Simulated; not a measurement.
# MnGeIr, r2SCAN: a self-consistent calculation at fixed positions

Program: an electronic-structure code (development build), plane waves with its own PAW datasets. The cell is a crystal's, with a point defect. It was generated, and needn't be a real material.

## Input

Lengths are in Å, energies in eV and positions fractional. Keys for the starting density, mixing and convergence are left out.

```yaml
crystal:
  lattice:
    - [0.060913, 2.841978, 2.773296]
    - [2.877104, -0.050991, 2.8852]
    - [2.850806, 2.927584, -0.024693]
  atoms:
    - { symbol: Mn, position: [0.004867, 0.003087, 0.999352] }
    - { symbol: Ge, position: [0.261586, 0.243038, 0.249967] }
    - { symbol: Ir, position: [0.496601, 0.501745, 0.494137] }
kpoints:
  mp_grid: { grid: [6, 5, 5], shift: [0.0, 0.0, 0.5] }
magnetization:
  spin_polarized: false
scf:
  occupations: { method: cold, width: 0.0129 }
  lower_state_search: "off"
hamiltonian:
  pseudopotentials: { kind: paw }
  xc: r2scan
basis:
  ecutwfc: 500
```

## Result

- Free energy: -20154.1064 eV per cell, -6718.0355 eV per atom (its zero depends on the PAW datasets)
- Energy extrapolated to zero smearing: -20154.1064 eV per cell
- Valence electrons: 46
- k-points at the start of the run: 76
- Spin: not polarised

Electrons near each atom are the smooth valence density's integral over a sphere (radii in Å: Mn 1.40, Ge 1.40, Ir 1.40). The spheres may overlap, only waves up to 11 Å⁻¹ are summed, and the values aren't ionic charges.

| Atom | Electrons |
|---|---|
| Mn 1 | 14.58 |
| Ge 2 | 13.67 |
| Ir 3 | 16.10 |

Long-wave Fourier components of the smooth valence density, as the integral over the cell of the density times exp(-iG·r), in electrons:

| h k l | d, Å | Re | Im |
|---|---|---|---|
| 0 1 0 | 3.376 | 0.50 | -10.4 |
| 0 0 1 | 3.333 | 0.09 | -10.6 |
| 1 1 1 | 3.298 | 0.41 | 9.14 |
| 1 0 0 | 3.204 | -0.53 | -10.5 |
| 1 0 1 | 2.908 | 10.3 | 0.99 |
| 1 1 0 | 2.838 | 10.0 | -0.13 |
| 0 1 1 | 2.832 | 10.0 | -0.33 |
| 0 1 -1 | 2.081 | 21.4 | -0.15 |
| 1 1 2 | 2.042 | 20.9 | -0.04 |
| 1 2 1 | 2.037 | 20.9 | -0.17 |
| 1 -1 0 | 2.016 | 20.6 | -0.76 |
| 2 1 1 | 1.984 | 20.2 | -0.92 |
| 1 0 -1 | 1.974 | 20.1 | -0.87 |
| 1 0 2 | 1.770 | 2.63 | 5.92 |

This state isn't known to be the ground state. Spin polarisation was switched off, and a magnetic state may lie much lower.
